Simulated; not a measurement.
# RbC6BiCs2, r2SCAN: a self-consistent calculation at fixed positions

Program: an electronic-structure code (development build), plane waves with its own PAW datasets. The cell is a known structure type with other elements put in, then strained and with its atoms displaced. It was generated, and needn't be a real material.

## Input

Lengths are in Å, energies in eV and positions fractional. Keys for the starting density, mixing and convergence are left out.

```yaml
crystal:
  lattice:
    - [0.015641, 4.768117, 4.780307]
    - [4.840945, -0.013692, 4.809639]
    - [4.831183, 4.787687, -0.003929]
  atoms:
    - { symbol: Rb, position: [0.55642, 0.489188, 0.46925] }
    - { symbol: C, position: [0.785321, 0.255702, 0.18041] }
    - { symbol: C, position: [0.242655, 0.791161, 0.204137] }
    - { symbol: C, position: [0.199064, 0.779878, 0.782087] }
    - { symbol: C, position: [0.741287, 0.261648, 0.767122] }
    - { symbol: C, position: [0.250731, 0.190104, 0.826638] }
    - { symbol: C, position: [0.788015, 0.742582, 0.280496] }
    - { symbol: Bi, position: [0.976566, 0.019919, 0.99624] }
    - { symbol: Cs, position: [0.220551, 0.190179, 0.318499] }
    - { symbol: Cs, position: [0.704139, 0.779747, 0.722063] }
kpoints:
  mp_grid: { grid: [3, 3, 3], shift: [0.5, 0.5, 0.0] }
magnetization:
  spin_polarized: false
scf:
  occupations: { method: fermi_dirac, width: 0.0107 }
  lower_state_search: "off"
hamiltonian:
  pseudopotentials: { kind: paw }
  xc: r2scan
basis:
  ecutwfc: 500
```

## Result

- Free energy: -28537.5643 eV per cell, -2853.7564 eV per atom (its zero depends on the PAW datasets)
- Energy extrapolated to zero smearing: -28537.5614 eV per cell
- Valence electrons: 66
- k-points at the start of the run: 14
- Spin: not polarised

Electrons near each atom are the smooth valence density's integral over a sphere (radii in Å: Rb 1.40, C 1.06, Bi 1.40, Cs 1.40). The spheres may overlap, only waves up to 11 Å⁻¹ are summed, and the values aren't ionic charges.

| Atom | Electrons |
|---|---|
| Rb 1 | 7.68 |
| C 2 | 3.38 |
| C 3 | 3.17 |
| C 4 | 3.21 |
| C 5 | 3.28 |
| C 6 | 3.22 |
| C 7 | 3.25 |
| Bi 8 | 13.38 |
| Cs 9 | 6.71 |
| Cs 10 | 6.72 |

Long-wave Fourier components of the smooth valence density, as its integral over the cell times exp(-iG·r), in electrons:

| h k l | d, Å | Re | Im |
|---|---|---|---|
| 0 1 0 | 5.567 | 10.6 | -1.59 |
| 0 0 1 | 5.552 | 5.96 | -0.50 |
| 1 1 1 | 5.545 | 8.41 | 1.20 |
| 1 0 0 | 5.521 | 7.31 | 4.03 |
| 0 1 1 | 4.828 | 12.8 | -0.47 |
| 1 1 0 | 4.797 | 13.4 | -6.79 |
| 1 0 1 | 4.785 | 12.6 | -3.00 |
| 1 2 1 | 3.412 | 15.7 | 0.82 |
| 1 1 2 | 3.401 | 15.2 | -2.36 |
| 0 1 -1 | 3.399 | 15.4 | -3.04 |
| 1 -1 0 | 3.396 | 14.9 | -2.18 |
| 1 0 -1 | 3.394 | 15.3 | 0.20 |
| 2 1 1 | 3.376 | 14.9 | 4.96 |
| 0 2 1 | 2.912 | 0.97 | -2.79 |

This state isn't known to be the ground state.
